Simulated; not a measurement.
# Ce2Cl6, r2SCAN: a self-consistent calculation at fixed positions

Program: an electronic-structure code (development build), plane waves with its own PAW datasets. The cell is a known structure type with other elements put in, at an estimated volume. It was generated, and needn't be a real material.

## Input

Lengths are in Å, energies in eV and positions fractional. Keys for the starting density, mixing and convergence are left out.

```yaml
crystal:
  lattice:
    - [3.45287754, 5.96062814, 0.0]
    - [3.45287754, -5.96062814, 0.0]
    - [2.28270514, 0.0, -5.99318751]
  atoms:
    - { symbol: Ce, position: [0.1662, 0.8338, 0.0] }
    - { symbol: Ce, position: [0.8338, 0.1662, 0.0] }
    - { symbol: Cl, position: [0.2199, 0.2199, 0.7525] }
    - { symbol: Cl, position: [0.7801, 0.7801, 0.2475] }
    - { symbol: Cl, position: [0.4187, 0.0635, 0.2463] }
    - { symbol: Cl, position: [0.9365, 0.5813, 0.7537] }
    - { symbol: Cl, position: [0.5813, 0.9365, 0.7537] }
    - { symbol: Cl, position: [0.0635, 0.4187, 0.2463] }
kpoints:
  mp_grid: { grid: [3, 3, 3], shift: [0.5, 0.5, 0.5] }
magnetization:
  spin_polarized: false
scf:
  occupations: { method: gaussian, width: 0.1022 }
  lower_state_search: standard
hamiltonian:
  pseudopotentials: { kind: paw }
  xc: r2scan
basis:
  ecutwfc: 500
```

## Result

- Free energy: -19699.4756 eV per cell, -2462.4344 eV per atom (its zero depends on the PAW datasets)
- Energy extrapolated to zero smearing: -19699.3983 eV per cell
- Valence electrons: 66
- k-points at the start of the run: 10
- Spin: not polarised

Electrons near each atom are the smooth valence density's integral over a sphere (radii in Å: Ce 1.40, Cl 1.28). The spheres may overlap, only waves up to 11 Å⁻¹ are summed, and the values aren't ionic charges.

| Atom | Electrons |
|---|---|
| Ce 1 | 9.37 |
| Ce 2 | 9.37 |
| Cl 3 | 6.30 |
| Cl 4 | 6.30 |
| Cl 5 | 6.29 |
| Cl 6 | 6.29 |
| Cl 7 | 6.29 |
| Cl 8 | 6.29 |

Long-wave Fourier components of the smooth valence density, as the integral over the cell of the density times exp(-iG·r), in electrons:

| h k l | d, Å | Re | Im |
|---|---|---|---|
| 0 0 1 | 5.993 | 18.7 | 0.00 |
| 1 -1 0 | 5.961 | -11.5 | 0.00 |
| 0 1 0 | 5.675 | 11.5 | 0.00 |
| 1 0 0 | 5.675 | 11.5 | 0.00 |
| 0 1 1 | 4.970 | 9.20 | 0.00 |
| 1 0 1 | 4.970 | 9.20 | 0.00 |
| 1 -1 1 | 4.226 | -7.07 | 0.00 |
| 1 -1 -1 | 4.226 | -7.07 | 0.00 |
| 0 1 -1 | 3.597 | 5.12 | 0.00 |
| 1 0 -1 | 3.597 | 5.12 | 0.00 |
| 1 1 1 | 3.389 | 11.6 | 0.00 |
| 1 -2 0 | 3.384 | -10.2 | 0.00 |
| 2 -1 0 | 3.384 | -10.2 | 0.00 |
| 1 1 0 | 3.227 | -12.3 | 0.00 |

This state isn't known to be the ground state. Spin polarisation was switched off, and a magnetic state may lie much lower.
